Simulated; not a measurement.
# TmTbNi4, r2SCAN +U: a self-consistent calculation at fixed positions

Program: an electronic-structure code (development build), plane waves with its own PAW datasets. The cell is a known structure type with other elements put in, at an estimated volume. It was generated, and needn't be a real material.

## Input

Lengths are in Å, energies in eV and positions fractional. Keys for the starting density, mixing and convergence are left out.

```yaml
crystal:
  lattice:
    - [0.0, 3.53145147, 3.53145147]
    - [3.53145147, 0.0, 3.53145147]
    - [3.53145147, 3.53145147, 0.0]
  atoms:
    - { symbol: Tm, position: [0.75, 0.75, 0.75] }
    - { symbol: Tb, position: [0.0, 0.0, 0.0] }
    - { symbol: Ni, position: [0.37437, 0.37437, 0.37437] }
    - { symbol: Ni, position: [0.87689, 0.37437, 0.37437] }
    - { symbol: Ni, position: [0.37437, 0.37437, 0.87689] }
    - { symbol: Ni, position: [0.37437, 0.87689, 0.37437] }
kpoints:
  mp_grid: { grid: [5, 5, 5], shift: [0.0, 0.0, 0.0] }
magnetization:
  spin_polarized: false
scf:
  occupations: { method: fermi_dirac }
hamiltonian:
  pseudopotentials: { kind: paw }
  xc: r2scan
  hubbard:
    projectors: all-electron-ortho-atomic
    sites:
      - { species: Ni, l: d, u_eff: 4.48 }
      - { species: Tb, l: f, u_eff: 4.88 }
      - { species: Tm, l: f, u_eff: 2.64 }
basis:
  ecutwfc: 500
```

## Result

- Free energy: -46246.4262 eV per cell, -7707.7377 eV per atom (its zero depends on the PAW datasets)
- Energy extrapolated to zero smearing: -46246.3234 eV per cell
- Valence electrons: 114
- k-points at the start of the run: 63 (the crystal's symmetry wasn't imposed)
- Spin: not polarised

Electrons near each atom are the smooth valence density's integral over a sphere (radii in Å: Tm 1.40, Tb 1.40, Ni 1.38). The spheres may overlap, only waves up to 11 Å⁻¹ are summed, and the values aren't ionic charges.

| Atom | Electrons |
|---|---|
| Tm 1 | 20.92 |
| Tb 2 | 16.78 |
| Ni 3 | 17.89 |
| Ni 4 | 17.89 |
| Ni 5 | 17.89 |
| Ni 6 | 17.89 |

Eigenvalues of the Hubbard occupation matrices (for one spin):

- Tm 1 4f: 0.32 0.99 0.99 0.99 1.00 1.00 1.00
- Tb 2 4f: 0.01 0.01 0.02 1.00 1.00 1.00 1.00
- Ni 3 3d: 0.87 0.87 0.91 0.93 0.93
- Ni 4 3d: 0.87 0.87 0.91 0.93 0.93
- Ni 5 3d: 0.87 0.87 0.91 0.93 0.93
- Ni 6 3d: 0.87 0.87 0.91 0.93 0.93

Long-wave Fourier components of the smooth valence density, as its integral over the cell times exp(-iG·r), in electrons:

| h k l | d, Å | Re | Im |
|---|---|---|---|
| 1 1 1 | 4.078 | -7.60 | 3.86 |
| 0 0 1 | 4.078 | -7.60 | -3.86 |
| 0 1 0 | 4.078 | -7.59 | -3.86 |
| 1 0 0 | 4.078 | -7.60 | -3.86 |
| 0 1 1 | 3.531 | -4.75 | 0.00 |
| 1 0 1 | 3.531 | -4.75 | 0.00 |
| 1 1 0 | 3.531 | -4.75 | 0.00 |
| 0 1 -1 | 2.497 | 23.7 | 0.00 |
| 1 0 -1 | 2.497 | 23.7 | 0.00 |
| 1 1 2 | 2.497 | 23.7 | 0.00 |
| 1 2 1 | 2.497 | 23.7 | 0.00 |
| 1 -1 0 | 2.497 | 23.7 | 0.00 |
| 2 1 1 | 2.497 | 23.7 | 0.00 |
| 0 1 2 | 2.130 | 24.0 | -28.0 |

This state isn't known to be the ground state.
